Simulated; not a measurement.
# Sr2Lu2Bi, r2SCAN with spin-orbit coupling: a self-consistent calculation at fixed positions

Program: an electronic-structure code (development build), plane waves with its own PAW datasets. The cell is a crystal's, with a point defect. It was generated, and needn't be a real material.

## Input

Lengths are in Å, energies in eV and positions fractional. Keys for the starting density, mixing and convergence are left out.

```yaml
crystal:
  lattice:
    - [-3.508822, 7.231721, 3.458459]
    - [3.638083, -0.039712, 3.667144]
    - [3.595248, 3.657512, 0.003123]
  atoms:
    - { symbol: Sr, position: [0.99163, 0.984589, 0.018585] }
    - { symbol: Sr, position: [0.485035, 0.499872, 0.02229] }
    - { symbol: Lu, position: [0.241771, 0.746329, 0.511584] }
    - { symbol: Lu, position: [0.748089, 0.233758, 0.509377] }
    - { symbol: Bi, position: [0.621217, 0.864372, 0.278735] }
kpoints:
  mp_grid: { grid: [3, 4, 4], shift: [0.0, 0.5, 0.5] }
magnetization:
  noncollinear: true
  spin_orbit: true
scf:
  occupations: { method: fermi_dirac }
hamiltonian:
  pseudopotentials: { kind: paw_fr }
  xc: r2scan
basis:
  ecutwfc: 500
```

## Result

- Free energy: -48915.3994 eV per cell, -9783.0799 eV per atom (its zero depends on the PAW datasets)
- Energy extrapolated to zero smearing: -48915.3100 eV per cell
- Valence electrons: 85
- k-points at the start of the run: 24
- Spin: spinor wavefunctions, with every site's spin moment under 0.01 μB

Electrons near each atom are the smooth valence density's integral over a sphere (radii in Å: Sr 1.40, Lu 1.40, Bi 1.40). The spheres may overlap, only waves up to 11 Å⁻¹ are summed, and the values aren't ionic charges.

| Atom | Electrons |
|---|---|
| Sr 1 | 8.06 |
| Sr 2 | 8.10 |
| Lu 3 | 22.68 |
| Lu 4 | 22.74 |
| Bi 5 | 13.23 |

Long-wave Fourier components of the smooth valence density, as its integral over the cell times exp(-iG·r), in electrons:

| h k l | d, Å | Re | Im |
|---|---|---|---|
| 1 0 0 | 8.169 | -8.85 | 9.04 |
| 0 1 0 | 4.424 | 8.78 | 8.92 |
| 1 0 1 | 4.416 | 8.29 | 6.26 |
| 0 1 1 | 4.364 | 4.90 | -7.64 |
| 1 -1 0 | 4.245 | -26.9 | 12.2 |
| 1 1 1 | 4.185 | -26.3 | 9.26 |
| 0 0 1 | 4.178 | -29.2 | -9.34 |
| 2 0 0 | 4.085 | -26.7 | -11.0 |
| 2 0 1 | 3.646 | 39.1 | 1.39 |
| 1 1 0 | 3.611 | 38.6 | 3.98 |
| 1 -1 -1 | 3.583 | 38.5 | 1.61 |
| 2 -1 0 | 3.336 | -9.14 | -7.03 |
| 2 1 1 | 3.303 | -6.32 | -5.53 |
| 1 0 -1 | 3.274 | -5.62 | -7.63 |

This state isn't known to be the ground state.
